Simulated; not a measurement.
# Ag10Sr2, PBE: a self-consistent calculation at fixed positions

Program: an electronic-structure code (development build), plane waves with its own PAW datasets. The cell is a crystal's, with a point defect. It was generated, and needn't be a real material.

## Input

Lengths are in Å, energies in eV and positions fractional. Keys for the starting density, mixing and convergence are left out.

```yaml
crystal:
  lattice:
    - [2.922033, 5.074387, 0.02214]
    - [-2.989988, 5.113622, -0.035693]
    - [0.094143, -0.012738, 9.374192]
  atoms:
    - { symbol: Ag, position: [0.329211, 0.339346, 0.003262] }
    - { symbol: Ag, position: [0.32568, 0.330745, 0.502] }
    - { symbol: Ag, position: [0.668148, 0.667379, 0.998566] }
    - { symbol: Ag, position: [0.669912, 0.663029, 0.494168] }
    - { symbol: Ag, position: [0.496447, 0.500198, 0.246917] }
    - { symbol: Ag, position: [0.500526, 0.502489, 0.752123] }
    - { symbol: Sr, position: [0.506605, 0.997146, 0.250284] }
    - { symbol: Ag, position: [0.506622, 0.993503, 0.760493] }
    - { symbol: Ag, position: [0.998835, 0.491566, 0.253113] }
    - { symbol: Ag, position: [0.000418, 0.500752, 0.748435] }
    - { symbol: Sr, position: [0.99395, 0.001692, 0.993481] }
    - { symbol: Ag, position: [0.001583, 0.006246, 0.505336] }
kpoints:
  mp_grid: { grid: [4, 4, 2], shift: [0.5, 0.0, 0.0] }
magnetization:
  spin_polarized: false
scf:
  occupations: { method: fermi_dirac, width: 0.0553 }
  lower_state_search: "off"
hamiltonian:
  pseudopotentials: { kind: paw }
  xc: pbe
basis:
  ecutwfc: 420
```

## Result

- Free energy: -82993.3281 eV per cell, -6916.1107 eV per atom (its zero depends on the PAW datasets)
- Energy extrapolated to zero smearing: -82993.3056 eV per cell
- Valence electrons: 210
- k-points at the start of the run: 16
- Spin: not polarised

Electrons near each atom are the smooth valence density's integral over a sphere (radii in Å: Ag 1.40, Sr 1.40). The spheres may overlap, only waves up to 11 Å⁻¹ are summed, and the values aren't ionic charges.

| Atom | Electrons |
|---|---|
| Ag 1 | 18.07 |
| Ag 2 | 17.97 |
| Ag 3 | 18.07 |
| Ag 4 | 17.98 |
| Ag 5 | 18.07 |
| Ag 6 | 17.99 |
| Sr 7 | 8.23 |
| Ag 8 | 17.98 |
| Ag 9 | 18.08 |
| Ag 10 | 18.01 |
| Sr 11 | 7.97 |
| Ag 12 | 17.77 |

Long-wave Fourier components of the smooth valence density, as its integral over the cell times exp(-iG·r), in electrons:

| h k l | d, Å | Re | Im |
|---|---|---|---|
| 0 0 1 | 9.373 | -7.95 | 9.44 |
| 0 1 0 | 5.142 | -51.6 | -0.40 |
| 1 1 0 | 5.094 | -33.7 | -1.61 |
| 1 0 0 | 5.083 | -31.2 | 0.51 |
| 0 0 2 | 4.686 | 0.09 | 2.15 |
| 0 1 -1 | 4.544 | -7.13 | -8.85 |
| 1 0 1 | 4.498 | -11.9 | -7.32 |
| 1 1 -1 | 4.480 | -7.81 | 9.61 |
| 0 1 1 | 4.474 | -9.84 | 11.4 |
| 1 1 1 | 4.471 | -8.88 | -6.19 |
| 1 0 -1 | 4.439 | -11.2 | 8.37 |
| 0 1 -2 | 3.496 | 29.5 | -1.95 |
| 1 0 2 | 3.473 | 9.81 | -2.92 |
| 1 1 -2 | 3.453 | 7.92 | 2.67 |

This state isn't known to be the ground state.
